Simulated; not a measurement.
# PbTiO3, a composed functional: a self-consistent calculation at fixed positions

Program: an electronic-structure code (development build), plane waves with its own PAW datasets. The cell matches entry 2107522 of the Crystallography Open Database, at 0.988 times its volume per atom.

## Input

Lengths are in Å, energies in eV and positions fractional. Keys for the starting density, mixing and convergence are left out.

```yaml
crystal:
  lattice:
    - [3.88874451, 0.0, 0.0]
    - [0.0, 3.88874451, 0.0]
    - [0.0, 0.0, 4.12420265]
  atoms:
    - { symbol: Pb, position: [0.0, 0.0, 0.0] }
    - { symbol: Ti, position: [0.5, 0.5, 0.5368], spin: 1.0 }
    - { symbol: O, position: [0.5, 0.5, 0.11] }
    - { symbol: O, position: [0.5, 0.0, 0.609] }
    - { symbol: O, position: [0.0, 0.5, 0.609] }
kpoints:
  mp_grid: { grid: [3, 3, 3], shift: [0, 0, 0] }
magnetization:
  spin_polarized: true
scf:
  occupations: { method: fermi_dirac }
hamiltonian:
  pseudopotentials: { kind: paw }
  xc:
    exchange: pbe
    correlation: pbe
    exx: { coeff: 0.437, omega: 0.259 }
basis:
  ecutwfc: 420
```

## Result

The hybrid ran on the mesh above. Its free energy and density were then corrected to a 5×5×5 mesh, by adding the change that a PBE run showed between the two meshes.

- Free energy: -16117.0038 eV per cell, -3223.4008 eV per atom (its zero depends on the PAW datasets)
- Valence electrons: 44
- k-points at the start of the run: 6
- Spin: collinear, with every site's spin moment under 0.01 μB

Electrons near each atom are the smooth valence density's integral over a sphere (radii in Å: Pb 1.40, Ti 1.40, O 0.95). The spheres may overlap, only waves up to 11 Å⁻¹ are summed, and the values aren't ionic charges.

| Atom | Electrons |
|---|---|
| Pb 1 | 11.79 |
| Ti 2 | 11.99 |
| O 3 | 5.78 |
| O 4 | 5.79 |
| O 5 | 5.79 |

Long-wave Fourier components of the smooth valence density, as its integral over the cell times exp(-iG·r), in electrons:

| h k l | d, Å | Re | Im |
|---|---|---|---|
| 0 0 1 | 4.124 | -2.94 | 5.21 |
| 0 1 0 | 3.889 | -4.27 | 0.00 |
| 1 0 0 | 3.889 | -4.27 | 0.00 |
| 0 1 1 | 2.829 | 10.2 | 1.24 |
| 0 1 -1 | 2.829 | 10.2 | -1.24 |
| 1 0 1 | 2.829 | 10.2 | 1.24 |
| 1 0 -1 | 2.829 | 10.2 | -1.24 |
| 1 1 0 | 2.750 | 9.06 | 0.00 |
| 1 -1 0 | 2.750 | 9.06 | 0.00 |
| 1 1 1 | 2.288 | 8.41 | -5.70 |
| 1 1 -1 | 2.288 | 8.41 | 5.70 |
| 1 -1 1 | 2.288 | 8.41 | -5.70 |
| 1 -1 -1 | 2.288 | 8.41 | 5.70 |
| 0 0 2 | 2.062 | 10.7 | -11.6 |

This state isn't known to be the ground state.
